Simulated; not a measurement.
# O3TiPr, PBE: a self-consistent calculation at fixed positions

Program: an electronic-structure code (development build), plane waves with its own PAW datasets. The cell is a known structure type with other elements put in, at an estimated volume. It was generated, and needn't be a real material.

## Input

Lengths are in Å, energies in eV and positions fractional. Keys for the starting density, mixing and convergence are left out.

```yaml
crystal:
  lattice:
    - [3.871985, 0.0, 0.0]
    - [0.0, 3.871985, 0.0]
    - [0.0, 0.0, 3.871985]
  atoms:
    - { symbol: O, position: [0.5, 0.5, 0.0] }
    - { symbol: O, position: [0.0, 0.5, 0.5] }
    - { symbol: O, position: [0.5, 0.0, 0.5] }
    - { symbol: Ti, position: [0.5, 0.5, 0.5] }
    - { symbol: Pr, position: [0.0, 0.0, 0.0] }
kpoints:
  mp_grid: { grid: [5, 5, 5], shift: [0.5, 0.5, 0.5] }
magnetization:
  spin_polarized: false
scf:
  occupations: { method: fermi_dirac }
  lower_state_search: "off"
hamiltonian:
  pseudopotentials: { kind: paw }
  xc: pbe
basis:
  ecutwfc: 420
```

## Result

- Free energy: -11144.1154 eV per cell, -2228.8231 eV per atom (its zero depends on the PAW datasets)
- Energy extrapolated to zero smearing: -11143.8848 eV per cell
- Valence electrons: 43
- k-points at the start of the run: 10
- Spin: not polarised

Electrons near each atom are the smooth valence density's integral over a sphere (radii in Å: O 0.95, Ti 1.40, Pr 1.40). The spheres may overlap, only waves up to 11 Å⁻¹ are summed, and the values aren't ionic charges.

| Atom | Electrons |
|---|---|
| O 1 | 5.76 |
| O 2 | 5.76 |
| O 3 | 5.76 |
| Ti 4 | 12.40 |
| Pr 5 | 10.39 |

Long-wave Fourier components of the smooth valence density, as the integral over the cell of the density times exp(-iG·r), in electrons:

| h k l | d, Å | Re | Im |
|---|---|---|---|
| 0 0 1 | 3.872 | -6.15 | 0.00 |
| 0 1 0 | 3.872 | -6.15 | 0.00 |
| 1 0 0 | 3.872 | -6.15 | 0.00 |
| 0 1 1 | 2.738 | 7.45 | 0.00 |
| 0 1 -1 | 2.738 | 7.45 | 0.00 |
| 1 0 1 | 2.738 | 7.45 | 0.00 |
| 1 0 -1 | 2.738 | 7.45 | 0.00 |
| 1 1 0 | 2.738 | 7.45 | 0.00 |
| 1 -1 0 | 2.738 | 7.45 | 0.00 |
| 1 1 1 | 2.236 | 8.37 | 0.00 |
| 1 1 -1 | 2.236 | 8.37 | 0.00 |
| 1 -1 1 | 2.236 | 8.37 | 0.00 |
| 1 -1 -1 | 2.236 | 8.37 | 0.00 |
| 0 0 2 | 1.936 | 15.5 | 0.00 |

This state isn't known to be the ground state. Spin polarisation was switched off, and a magnetic state may lie much lower.
